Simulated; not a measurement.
# SrSe, revPBE with spin-orbit coupling: a self-consistent calculation at fixed positions

Program: an electronic-structure code (development build), plane waves with its own PAW datasets. The cell is a known structure type with other elements put in, then strained and with its atoms displaced. It was generated, and needn't be a real material.

## Input

Lengths are in Å, energies in eV and positions fractional. Keys for the starting density, mixing and convergence are left out.

```yaml
crystal:
  lattice:
    - [0.026591, 3.075006, 3.124602]
    - [3.163815, -0.02002, 3.171213]
    - [3.195577, 3.153379, -0.051782]
  atoms:
    - { symbol: Sr, position: [0.975414, 0.980628, 0.007561] }
    - { symbol: Se, position: [0.477316, 0.55599, 0.470749] }
kpoints:
  mp_grid: { grid: [5, 5, 5], shift: [0.0, 0.5, 0.0] }
magnetization:
  noncollinear: true
  spin_orbit: true
scf:
  occupations: { method: fermi_dirac }
hamiltonian:
  pseudopotentials: { kind: paw_fr }
  xc: revpbe
basis:
  ecutwfc: 420
```

## Result

- Free energy: -9027.2126 eV per cell, -4513.6063 eV per atom (its zero depends on the PAW datasets)
- Energy extrapolated to zero smearing: -9027.2126 eV per cell
- Valence electrons: 26
- k-points at the start of the run: 63
- Spin: spinor wavefunctions, with every site's spin moment under 0.01 μB

Electrons near each atom are the smooth valence density's integral over a sphere (radii in Å: Sr 1.40, Se 1.40). The spheres may overlap, only waves up to 11 Å⁻¹ are summed, and the values aren't ionic charges.

| Atom | Electrons |
|---|---|
| Sr 1 | 8.02 |
| Se 2 | 15.12 |

Long-wave Fourier components of the smooth valence density, as the integral over the cell of the density times exp(-iG·r), in electrons:

| h k l | d, Å | Re | Im |
|---|---|---|---|
| 0 0 1 | 3.705 | -6.48 | -2.55 |
| 0 1 0 | 3.655 | -5.93 | 4.96 |
| 1 1 1 | 3.625 | -6.78 | 1.60 |
| 1 0 0 | 3.584 | -6.56 | -0.87 |
| 1 1 0 | 3.173 | 15.9 | -1.04 |
| 0 1 1 | 3.166 | 16.1 | -1.54 |
| 1 0 1 | 3.123 | 15.5 | 4.14 |
| 0 1 -1 | 2.261 | 10.5 | -3.93 |
| 1 1 2 | 2.244 | 11.5 | 1.90 |
| 1 0 -1 | 2.242 | 11.5 | 0.24 |
| 1 2 1 | 2.240 | 10.8 | -2.16 |
| 1 -1 0 | 2.203 | 10.4 | 4.12 |
| 2 1 1 | 2.192 | 11.0 | 2.05 |
| 1 1 -1 | 1.931 | -4.81 | 3.52 |

This state isn't known to be the ground state.
